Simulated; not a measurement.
# Zr3HfC2S2, a composed functional: a self-consistent calculation at fixed positions

Program: an electronic-structure code (development build), plane waves with its own PAW datasets. The cell is a crystal's, with a point defect. It was generated, and needn't be a real material.

## Input

Lengths are in Å, energies in eV and positions fractional. Keys for the starting density, mixing and convergence are left out.

```yaml
crystal:
  lattice:
    - [1.725973, 2.929498, 0.025533]
    - [-1.744943, 2.940451, 0.065622]
    - [-0.142955, 0.187671, 12.282433]
  atoms:
    - { symbol: Zr, position: [0.324646, 0.334437, 0.099529] }
    - { symbol: Zr, position: [0.65142, 0.659853, 0.607147] }
    - { symbol: Zr, position: [0.342664, 0.326965, 0.400961] }
    - { symbol: Hf, position: [0.670697, 0.659059, 0.897951] }
    - { symbol: C, position: [0.022164, 0.980679, 0.002949] }
    - { symbol: C, position: [0.023184, 0.006324, 0.509991] }
    - { symbol: S, position: [0.674105, 0.640116, 0.254538] }
    - { symbol: S, position: [0.338116, 0.334853, 0.753935] }
kpoints:
  mp_grid: { grid: [6, 6, 2], shift: [0.5, 0.0, 0.0] }
magnetization:
  spin_polarized: false
scf:
  occupations: { method: fermi_dirac }
  lower_state_search: "off"
hamiltonian:
  pseudopotentials: { kind: paw }
  xc: { exchange: b88, correlation: lda }
basis:
  ecutwfc: 420
```

## Result

- Free energy: -30936.6600 eV per cell, -3867.0825 eV per atom (its zero depends on the PAW datasets)
- Energy extrapolated to zero smearing: -30936.6274 eV per cell
- Valence electrons: 82
- k-points at the start of the run: 36
- Spin: not polarised

Electrons near each atom are the smooth valence density's integral over a sphere (radii in Å: Zr 1.40, Hf 1.40, C 1.06, S 1.32). The spheres may overlap, only waves up to 11 Å⁻¹ are summed, and the values aren't ionic charges.

| Atom | Electrons |
|---|---|
| Zr 1 | 10.22 |
| Zr 2 | 10.26 |
| Zr 3 | 10.18 |
| Hf 4 | 24.12 |
| C 5 | 3.92 |
| C 6 | 3.90 |
| S 7 | 5.61 |
| S 8 | 5.67 |

Long-wave Fourier components of the smooth valence density, as its integral over the cell times exp(-iG·r), in electrons:

| h k l | d, Å | Re | Im |
|---|---|---|---|
| 0 0 1 | 12.276 | 11.3 | 9.05 |
| 0 0 2 | 6.138 | 12.5 | 12.6 |
| 0 0 3 | 4.092 | -3.60 | 11.7 |
| 0 0 4 | 3.069 | -19.3 | 5.57 |
| 0 1 0 | 2.995 | -16.5 | 9.23 |
| 1 0 0 | 2.979 | -15.3 | 9.24 |
| 1 1 0 | 2.934 | -13.7 | -11.1 |
| 0 1 1 | 2.933 | -18.5 | 4.36 |
| 1 0 -1 | 2.898 | 9.71 | 11.6 |
| 1 0 1 | 2.893 | -16.6 | 4.30 |
| 0 1 -1 | 2.886 | 8.05 | 11.8 |
| 1 1 1 | 2.873 | 8.24 | -10.3 |
| 1 1 -1 | 2.834 | -18.2 | -4.51 |
| 0 1 2 | 2.730 | -6.42 | -3.63 |

This state isn't known to be the ground state.
